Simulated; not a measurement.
# Tb4In2S10, r2SCAN: a self-consistent calculation at fixed positions

Program: an electronic-structure code (development build), plane waves with its own PAW datasets. The cell is a known structure type with other elements put in, then strained and with its atoms displaced. It was generated, and needn't be a real material.

## Input

Lengths are in Å, energies in eV and positions fractional. Keys for the starting density, mixing and convergence are left out.

```yaml
crystal:
  lattice:
    - [7.783957, -0.022742, 0.097675]
    - [-0.033141, 11.419689, 0.030225]
    - [0.048168, 0.010228, 3.831183]
  atoms:
    - { symbol: Tb, position: [0.465443, 0.169348, 0.50176] }
    - { symbol: Tb, position: [0.534761, 0.827634, 0.501782] }
    - { symbol: Tb, position: [0.968093, 0.331781, 0.510483] }
    - { symbol: Tb, position: [0.033714, 0.675611, 0.500931] }
    - { symbol: In, position: [0.999031, 0.999208, 0.997392] }
    - { symbol: In, position: [0.499975, 0.503175, 0.99635] }
    - { symbol: S, position: [0.819934, 0.096279, 0.502376] }
    - { symbol: S, position: [0.167467, 0.912998, 0.489738] }
    - { symbol: S, position: [0.329954, 0.404863, 0.500924] }
    - { symbol: S, position: [0.672457, 0.591602, 0.505833] }
    - { symbol: S, position: [0.170618, 0.198297, 0.996433] }
    - { symbol: S, position: [0.824078, 0.806885, 0.988329] }
    - { symbol: S, position: [0.674465, 0.305126, 0.981721] }
    - { symbol: S, position: [0.325715, 0.695749, 0.00758] }
    - { symbol: S, position: [0.503648, 0.001044, 0.01134] }
    - { symbol: S, position: [0.000314, 0.50184, 0.988208] }
kpoints:
  mp_grid: { grid: [3, 2, 5], shift: [0.0, 0.0, 0.0] }
magnetization:
  spin_polarized: false
scf:
  occupations: { method: fermi_dirac }
  lower_state_search: standard
hamiltonian:
  pseudopotentials: { kind: paw }
  xc: r2scan
basis:
  ecutwfc: 500
```

## Result

- Free energy: -60111.9524 eV per cell, -3756.9970 eV per atom (its zero depends on the PAW datasets)
- Energy extrapolated to zero smearing: -60111.7928 eV per cell
- Valence electrons: 162
- k-points at the start of the run: 16
- Spin: not polarised

Electrons near each atom are the smooth valence density's integral over a sphere (radii in Å: Tb 1.40, In 1.40, S 1.32). The spheres may overlap, only waves up to 11 Å⁻¹ are summed, and the values aren't ionic charges.

| Atom | Electrons |
|---|---|
| Tb 1 | 16.68 |
| Tb 2 | 16.66 |
| Tb 3 | 16.68 |
| Tb 4 | 16.66 |
| In 5 | 11.46 |
| In 6 | 11.47 |
| S 7 | 5.30 |
| S 8 | 5.36 |
| S 9 | 5.32 |
| S 10 | 5.35 |
| S 11 | 5.33 |
| S 12 | 5.36 |
| S 13 | 5.32 |
| S 14 | 5.36 |
| S 15 | 5.39 |
| S 16 | 5.39 |

Long-wave Fourier components of the smooth valence density, as its integral over the cell times exp(-iG·r), in electrons:

| h k l | d, Å | Re | Im |
|---|---|---|---|
| 0 1 0 | 11.419 | 0.25 | 0.45 |
| 1 0 0 | 7.782 | 0.00 | 0.33 |
| 1 -1 0 | 6.449 | -6.94 | 0.07 |
| 1 1 0 | 6.413 | -7.57 | 0.24 |
| 0 2 0 | 5.710 | -11.2 | 0.14 |
| 1 -2 0 | 4.617 | 5.70 | -1.34 |
| 1 2 0 | 4.591 | -6.36 | 1.95 |
| 2 0 0 | 3.891 | 58.3 | -0.81 |
| 0 0 1 | 3.830 | -28.6 | 2.18 |
| 0 3 0 | 3.807 | 0.19 | -1.50 |
| 2 -1 0 | 3.690 | -14.6 | -1.02 |
| 2 1 0 | 3.676 | 14.4 | 0.27 |
| 0 1 1 | 3.637 | 0.92 | -1.10 |
| 0 1 -1 | 3.626 | -1.34 | 1.17 |

This state isn't known to be the ground state.
